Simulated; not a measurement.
# Na2Cl8Mn3, PBE +U: a self-consistent calculation at fixed positions

Program: an electronic-structure code (development build), plane waves with its own PAW datasets. The cell matches entry 2106618 of the Crystallography Open Database, at 1.005 times its volume per atom.

## Input

Lengths are in Å, energies in eV and positions fractional. Keys for the starting density, mixing and convergence are left out.

```yaml
crystal:
  lattice:
    - [3.73478382, 2.15628004, 6.54194998]
    - [-3.73478382, 2.15628004, 6.54194998]
    - [0.0, -4.31256008, 6.54194998]
  atoms:
    - { symbol: Na, position: [0.157, 0.157, 0.157] }
    - { symbol: Na, position: [0.843, 0.843, 0.843] }
    - { symbol: Cl, position: [0.9039, 0.4078, 0.9039] }
    - { symbol: Cl, position: [0.9039, 0.9039, 0.4078] }
    - { symbol: Cl, position: [0.4078, 0.9039, 0.9039] }
    - { symbol: Cl, position: [0.0961, 0.5922, 0.0961] }
    - { symbol: Cl, position: [0.5922, 0.0961, 0.0961] }
    - { symbol: Cl, position: [0.0961, 0.0961, 0.5922] }
    - { symbol: Mn, position: [0.5, 0.5, 0.0] }
    - { symbol: Mn, position: [0.0, 0.5, 0.5] }
    - { symbol: Mn, position: [0.5, 0.0, 0.5] }
    - { symbol: Cl, position: [0.4072, 0.4072, 0.4072] }
    - { symbol: Cl, position: [0.5928, 0.5928, 0.5928] }
  symmetry: { detect: false, time_reversal: true }
kpoints:
  mp_grid: { grid: [3, 3, 3], shift: [0.0, 0.0, 0.0] }
magnetization:
  spin_polarized: true
scf:
  occupations: { method: fermi_dirac }
  lower_state_search: "off"
hamiltonian:
  pseudopotentials: { kind: paw }
  xc: pbe
  hubbard:
    projectors: all-electron-ortho-atomic
    sites: [{ species: Mn, l: d, u_eff: 5.03 }]
basis:
  ecutwfc: 420
```

## Result

- Free energy: -23320.2593 eV per cell, -1793.8661 eV per atom (its zero depends on the PAW datasets)
- Energy extrapolated to zero smearing: -23320.2593 eV per cell
- Valence electrons: 119
- k-points at the start of the run: 14
- Spin: collinear
- Total spin moment of the cell: about -5.0 μB

Electrons near each atom are the smooth valence density's integral over a sphere (radii in Å: Na 1.40, Cl 1.28, Mn 1.40). The spheres may overlap, only waves up to 11 Å⁻¹ are summed, and the values aren't ionic charges. The spin moments are the program's own, from other spheres that don't overlap.

| Atom | Electrons | Spin moment, μB |
|---|---|---|
| Na 1 | 8.22 | 0.00 |
| Na 2 | 8.22 | 0.00 |
| Cl 3 | 6.26 | -0.03 |
| Cl 4 | 6.26 | 0.00 |
| Cl 5 | 6.26 | 0.00 |
| Cl 6 | 6.26 | -0.03 |
| Cl 7 | 6.26 | 0.00 |
| Cl 8 | 6.26 | 0.00 |
| Mn 9 | 13.75 | -4.54 |
| Mn 10 | 13.75 | -4.54 |
| Mn 11 | 13.75 | 4.54 |
| Cl 12 | 6.24 | -0.02 |
| Cl 13 | 6.24 | -0.02 |

Long-wave Fourier components of the smooth valence density, as its integral over the cell times exp(-iG·r), in electrons:

| h k l | d, Å | Re | Im |
|---|---|---|---|
| 1 1 1 | 6.542 | 34.5 | 0.00 |
| 0 0 1 | 6.144 | -4.63 | 0.00 |
| 0 1 0 | 6.144 | -4.63 | 0.00 |
| 1 0 0 | 6.144 | -4.63 | 0.00 |
| 1 1 0 | 5.401 | -19.1 | 0.00 |
| 1 0 1 | 5.401 | -19.1 | 0.00 |
| 0 1 1 | 5.401 | -19.1 | 0.00 |
| 1 1 2 | 3.909 | -21.0 | 0.00 |
| 2 1 1 | 3.909 | -21.0 | 0.00 |
| 1 2 1 | 3.909 | -21.0 | 0.00 |
| 0 1 -1 | 3.735 | 2.98 | 0.00 |
| 1 0 -1 | 3.735 | 2.98 | 0.00 |
| 1 -1 0 | 3.735 | 2.98 | 0.00 |
| 2 2 1 | 3.356 | -7.89 | 0.00 |

This state isn't known to be the ground state.
